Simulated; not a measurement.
# Ba2F12, a composed functional: a self-consistent calculation at fixed positions

Program: an electronic-structure code (development build), plane waves with its own PAW datasets. The cell is a known structure type with other elements put in, then strained and with its atoms displaced. It was generated, and needn't be a real material.

## Input

Lengths are in Å, energies in eV and positions fractional. Keys for the starting density, mixing and convergence are left out.

```yaml
crystal:
  lattice:
    - [9.96997, -0.012219, -0.006994]
    - [-0.005596, 4.581039, -0.001859]
    - [-0.938509, -0.001112, 5.551416]
  atoms:
    - { symbol: Ba, position: [0.207439, 0.240705, 0.160511] }
    - { symbol: Ba, position: [0.779222, 0.743666, 0.822425] }
    - { symbol: F, position: [0.101172, 0.758382, 0.876579] }
    - { symbol: F, position: [0.897088, 0.253917, 0.126581] }
    - { symbol: F, position: [0.109812, 0.749201, 0.663242] }
    - { symbol: F, position: [0.90259, 0.253643, 0.329142] }
    - { symbol: F, position: [0.121348, 0.772632, 0.452695] }
    - { symbol: F, position: [0.886019, 0.235376, 0.555325] }
    - { symbol: F, position: [0.417653, 0.755391, 0.220608] }
    - { symbol: F, position: [0.574045, 0.238875, 0.756377] }
    - { symbol: F, position: [0.459938, 0.260277, 0.737531] }
    - { symbol: F, position: [0.545512, 0.748115, 0.253862] }
    - { symbol: F, position: [0.342233, 0.249818, 0.710846] }
    - { symbol: F, position: [0.653621, 0.755574, 0.284674] }
kpoints:
  mp_grid: { grid: [2, 4, 3], shift: [0.5, 0.5, 0.5] }
magnetization:
  spin_polarized: false
scf:
  occupations: { method: fermi_dirac }
  lower_state_search: "off"
hamiltonian:
  pseudopotentials: { kind: paw }
  xc:
    exchange: { pbe: { weight: 1.0, kappa: 1.239, mu: 0.2559 } }
    correlation: { pbe: { weight: 1.0, beta: 0.089 } }
basis:
  ecutwfc: 420
```

## Result

- Free energy: -21651.0414 eV per cell, -1546.5030 eV per atom (its zero depends on the PAW datasets)
- Energy extrapolated to zero smearing: -21651.0413 eV per cell
- Valence electrons: 104
- k-points at the start of the run: 12
- Spin: not polarised

Electrons near each atom are the smooth valence density's integral over a sphere (radii in Å: Ba 1.40, F 0.96). The spheres may overlap, only waves up to 11 Å⁻¹ are summed, and the values aren't ionic charges.

| Atom | Electrons |
|---|---|
| Ba 1 | 7.28 |
| Ba 2 | 7.29 |
| F 3 | 7.32 |
| F 4 | 7.63 |
| F 5 | 8.05 |
| F 6 | 8.10 |
| F 7 | 7.31 |
| F 8 | 7.07 |
| F 9 | 7.22 |
| F 10 | 7.68 |
| F 11 | 8.70 |
| F 12 | 8.67 |
| F 13 | 7.55 |
| F 14 | 8.00 |

Long-wave Fourier components of the smooth valence density, as its integral over the cell times exp(-iG·r), in electrons:

| h k l | d, Å | Re | Im |
|---|---|---|---|
| 1 0 0 | 9.829 | 2.99 | -0.79 |
| 0 0 1 | 5.551 | -5.19 | 0.57 |
| 1 0 -1 | 5.222 | -10.1 | 0.26 |
| 2 0 0 | 4.915 | 9.67 | -1.13 |
| 0 1 0 | 4.581 | 2.04 | 0.00 |
| 1 0 1 | 4.520 | 2.09 | -0.63 |
| 1 -1 0 | 4.156 | -4.37 | 0.16 |
| 1 1 0 | 4.148 | 6.12 | -1.64 |
| 2 0 -1 | 4.030 | -6.68 | 0.91 |
| 0 1 -1 | 3.535 | -13.5 | 1.17 |
| 0 1 1 | 3.532 | 11.5 | 0.55 |
| 1 -1 -1 | 3.445 | -33.5 | 0.30 |
| 1 1 -1 | 3.443 | 33.0 | -1.54 |
| 2 0 1 | 3.407 | 1.08 | -0.30 |

This state isn't known to be the ground state.
